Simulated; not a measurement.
# Cu2Al2O4, r2SCAN +U: a self-consistent calculation at fixed positions

Program: an electronic-structure code (development build), plane waves with its own PAW datasets. The cell matches entry 9008313 of the Crystallography Open Database, at 1.018 times its volume per atom.

## Input

Lengths are in Å, energies in eV and positions fractional. Keys for the starting density, mixing and convergence are left out.

```yaml
crystal:
  lattice:
    - [2.87501435, 0.0, 0.0]
    - [-1.43750718, 2.48983486, 0.0]
    - [0.0, 0.0, 11.3602299]
  atoms:
    - { symbol: Cu, position: [0.33333, 0.66667, 0.25] }
    - { symbol: Cu, position: [0.66666, 0.33333, 0.75] }
    - { symbol: Al, position: [0.0, 0.0, 0.0] }
    - { symbol: Al, position: [0.0, 0.0, 0.5] }
    - { symbol: O, position: [0.33333, 0.66667, 0.0859] }
    - { symbol: O, position: [0.66666, 0.33333, 0.5859] }
    - { symbol: O, position: [0.33333, 0.66667, 0.4141] }
    - { symbol: O, position: [0.66667, 0.33334, 0.9141] }
kpoints:
  mp_grid: { grid: [7, 7, 2], shift: [0.0, 0.0, 0.0] }
magnetization:
  spin_polarized: false
scf:
  occupations: { method: fermi_dirac }
hamiltonian:
  pseudopotentials: { kind: paw }
  xc: r2scan
  hubbard:
    projectors: all-electron-ortho-atomic
    sites: [{ species: Cu, l: d, u_eff: 1.89 }]
basis:
  ecutwfc: 500
```

## Result

- Free energy: -16624.9888 eV per cell, -2078.1236 eV per atom (its zero depends on the PAW datasets)
- Energy extrapolated to zero smearing: -16624.9888 eV per cell
- Valence electrons: 68
- k-points at the start of the run: 16
- Spin: not polarised

Electrons near each atom are the smooth valence density's integral over a sphere (radii in Å: Cu 1.40, Al 1.40, O 0.95). The spheres may overlap, only waves up to 11 Å⁻¹ are summed, and the values aren't ionic charges.

| Atom | Electrons |
|---|---|
| Cu 1 | 18.92 |
| Cu 2 | 18.92 |
| Al 3 | 3.70 |
| Al 4 | 3.70 |
| O 5 | 5.90 |
| O 6 | 5.90 |
| O 7 | 5.90 |
| O 8 | 5.90 |

Eigenvalues of the Hubbard occupation matrices (for one spin):

- Cu 1 3d: 0.87 0.99 0.99 1.00 1.00
- Cu 2 3d: 0.87 0.99 0.99 1.00 1.00

Long-wave Fourier components of the smooth valence density, as its integral over the cell times exp(-iG·r), in electrons:

| h k l | d, Å | Re | Im |
|---|---|---|---|
| 0 0 2 | 5.680 | -20.7 | 0.00 |
| 0 0 4 | 2.840 | 19.6 | 0.00 |
| 0 1 0 | 2.490 | -20.9 | 0.00 |
| 1 -1 0 | 2.490 | -20.9 | 0.00 |
| 1 0 0 | 2.490 | -20.9 | 0.00 |
| 1 -1 1 | 2.432 | 29.5 | 0.00 |
| 1 -1 -1 | 2.432 | -29.5 | 0.00 |
| 0 1 1 | 2.432 | 29.5 | 0.00 |
| 0 1 -1 | 2.432 | -29.5 | 0.00 |
| 1 0 1 | 2.432 | -29.5 | 0.00 |
| 1 0 -1 | 2.432 | 29.5 | 0.00 |
| 1 -1 2 | 2.280 | 9.17 | 0.00 |
| 1 -1 -2 | 2.280 | 9.17 | 0.00 |
| 0 1 2 | 2.280 | 9.17 | 0.00 |

This state isn't known to be the ground state.
